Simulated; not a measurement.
# RhNa, r2SCAN +U with spin-orbit coupling: a self-consistent calculation at fixed positions

Program: an electronic-structure code (development build), plane waves with its own PAW datasets. The cell is a known structure type with other elements put in, then strained and with its atoms displaced. It was generated, and needn't be a real material.

## Input

Lengths are in Å, energies in eV and positions fractional. Keys for the starting density, mixing and convergence are left out.

```yaml
crystal:
  lattice:
    - [3.281801, 0.013588, 0.088986]
    - [0.013588, 3.290425, -0.020023]
    - [0.088986, -0.020023, 3.342895]
  atoms:
    - { symbol: Rh, position: [0.97102, 0.997435, 0.009189], spin: 1, spin_axis: [0.02661, -0.00599, 0.99963] }
    - { symbol: Na, position: [0.554812, 0.492299, 0.535689] }
kpoints:
  mp_grid: { grid: [6, 6, 5], shift: [0.5, 0.5, 0.5] }
magnetization:
  noncollinear: true
  spin_orbit: true
scf:
  occupations: { method: fermi_dirac }
hamiltonian:
  pseudopotentials: { kind: paw_fr }
  xc: r2scan
  hubbard:
    projectors: all-electron-ortho-atomic
    sites: [{ species: Rh, l: d, u_eff: 2.46 }]
basis:
  ecutwfc: 500
```

## Result

- Free energy: -7894.4048 eV per cell, -3947.2024 eV per atom (its zero depends on the PAW datasets)
- Energy extrapolated to zero smearing: -7894.3955 eV per cell
- Valence electrons: 26
- k-points at the start of the run: 180
- Spin: spinor wavefunctions
- Total spin moment of the cell: about (0.0, 0.0, 1.0) μB

Electrons near each atom are the smooth valence density's integral over a sphere (radii in Å: Rh 1.40, Na 1.40). The spheres may overlap, only waves up to 11 Å⁻¹ are summed, and the values aren't ionic charges. The spin moments are the program's own, under a smooth weight round each atom that overlaps its neighbours', so an atom can show some of a neighbour's spin and they needn't add up to the total.

| Atom | Electrons | Spin moment (x, y, z), μB |
|---|---|---|
| Rh 1 | 16.01 | 0.02, -0.01, 0.83 |
| Na 2 | 8.57 | 0.00, 0.00, 0.02 |

Eigenvalues of the Hubbard occupation matrices (spin and orbital together):

- Rh 1 4d: 0.05 0.88 0.92 0.94 0.95 0.97 0.97 0.98 0.98 0.99

Long-wave Fourier components of the smooth valence density, as its integral over the cell times exp(-iG·r), in electrons:

| h k l | d, Å | Re | Im |
|---|---|---|---|
| 0 0 1 | 3.339 | 4.87 | 0.87 |
| 0 1 0 | 3.290 | 4.65 | -0.15 |
| 1 0 0 | 3.278 | 4.90 | 4.44 |
| 1 0 1 | 2.405 | 13.7 | -2.13 |
| 0 1 -1 | 2.358 | 14.0 | 2.21 |
| 1 1 0 | 2.333 | 13.9 | -0.05 |
| 0 1 1 | 2.329 | 14.1 | -1.38 |
| 1 -1 0 | 2.312 | 13.5 | -0.88 |
| 1 0 -1 | 2.279 | 13.5 | 1.21 |
| 1 -1 1 | 1.944 | 2.16 | 3.72 |
| 1 1 1 | 1.939 | 1.94 | 3.51 |
| 1 1 -1 | 1.886 | 0.85 | 1.92 |
| 1 -1 -1 | 1.861 | 0.72 | 2.14 |
| 0 0 2 | 1.669 | 8.89 | -2.52 |

This state isn't known to be the ground state.
